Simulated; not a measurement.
# Zr6Al2Os, r2SCAN: a self-consistent calculation at fixed positions

Program: an electronic-structure code (development build), plane waves with its own PAW datasets. The cell is a known structure type with other elements put in, at an estimated volume. It was generated, and needn't be a real material.

## Input

Lengths are in Å, energies in eV and positions fractional. Keys for the starting density, mixing and convergence are left out.

```yaml
crystal:
  lattice:
    - [7.984066, 0.0, 0.0]
    - [-3.992033, 6.914407, 0.0]
    - [0.0, 0.0, 3.387183]
  atoms:
    - { symbol: Zr, position: [0.2531, 0.0, 0.5] }
    - { symbol: Zr, position: [0.7469, 0.7469, 0.5] }
    - { symbol: Zr, position: [0.0, 0.2531, 0.5] }
    - { symbol: Al, position: [0.3333, 0.6667, 0.5] }
    - { symbol: Al, position: [0.6667, 0.3333, 0.5] }
    - { symbol: Os, position: [0.0, 0.0, 0.0] }
    - { symbol: Zr, position: [0.6035, 0.0, 0.0] }
    - { symbol: Zr, position: [0.3965, 0.3965, 0.0] }
    - { symbol: Zr, position: [0.0, 0.6035, 0.0] }
kpoints:
  mp_grid: { grid: [3, 3, 5], shift: [0.0, 0.0, 0.5] }
magnetization:
  spin_polarized: false
scf:
  occupations: { method: fermi_dirac, width: 0.0231 }
  lower_state_search: "off"
hamiltonian:
  pseudopotentials: { kind: paw }
  xc: r2scan
basis:
  ecutwfc: 500
```

## Result

- Free energy: -37652.0400 eV per cell, -4183.5600 eV per atom (its zero depends on the PAW datasets)
- Energy extrapolated to zero smearing: -37652.0295 eV per cell
- Valence electrons: 94
- k-points at the start of the run: 12
- Spin: not polarised

Electrons near each atom are the smooth valence density's integral over a sphere (radii in Å: Zr 1.40, Al 1.40, Os 1.40). The spheres may overlap, only waves up to 11 Å⁻¹ are summed, and the values aren't ionic charges.

| Atom | Electrons |
|---|---|
| Zr 1 | 10.15 |
| Zr 2 | 10.15 |
| Zr 3 | 10.15 |
| Al 4 | 2.18 |
| Al 5 | 2.18 |
| Os 6 | 15.23 |
| Zr 7 | 9.93 |
| Zr 8 | 9.93 |
| Zr 9 | 9.93 |

Long-wave Fourier components of the smooth valence density, as its integral over the cell times exp(-iG·r), in electrons:

| h k l | d, Å | Re | Im |
|---|---|---|---|
| 0 1 0 | 6.914 | 15.9 | 0.00 |
| 1 0 0 | 6.914 | 15.9 | 0.00 |
| 1 -1 0 | 6.914 | 15.9 | 0.00 |
| 1 1 0 | 3.992 | -4.40 | 1.05 |
| 2 -1 0 | 3.992 | -4.40 | -1.05 |
| 1 -2 0 | 3.992 | -4.40 | 1.05 |
| 0 2 0 | 3.457 | 13.2 | 0.00 |
| 2 0 0 | 3.457 | 13.2 | 0.00 |
| 2 -2 0 | 3.457 | 13.2 | 0.00 |
| 0 0 1 | 3.387 | 8.36 | 0.00 |
| 0 1 1 | 3.042 | 0.65 | 0.00 |
| 0 1 -1 | 3.042 | 0.65 | 0.00 |
| 1 0 1 | 3.042 | 0.65 | 0.00 |
| 1 0 -1 | 3.042 | 0.65 | 0.00 |

This state isn't known to be the ground state.
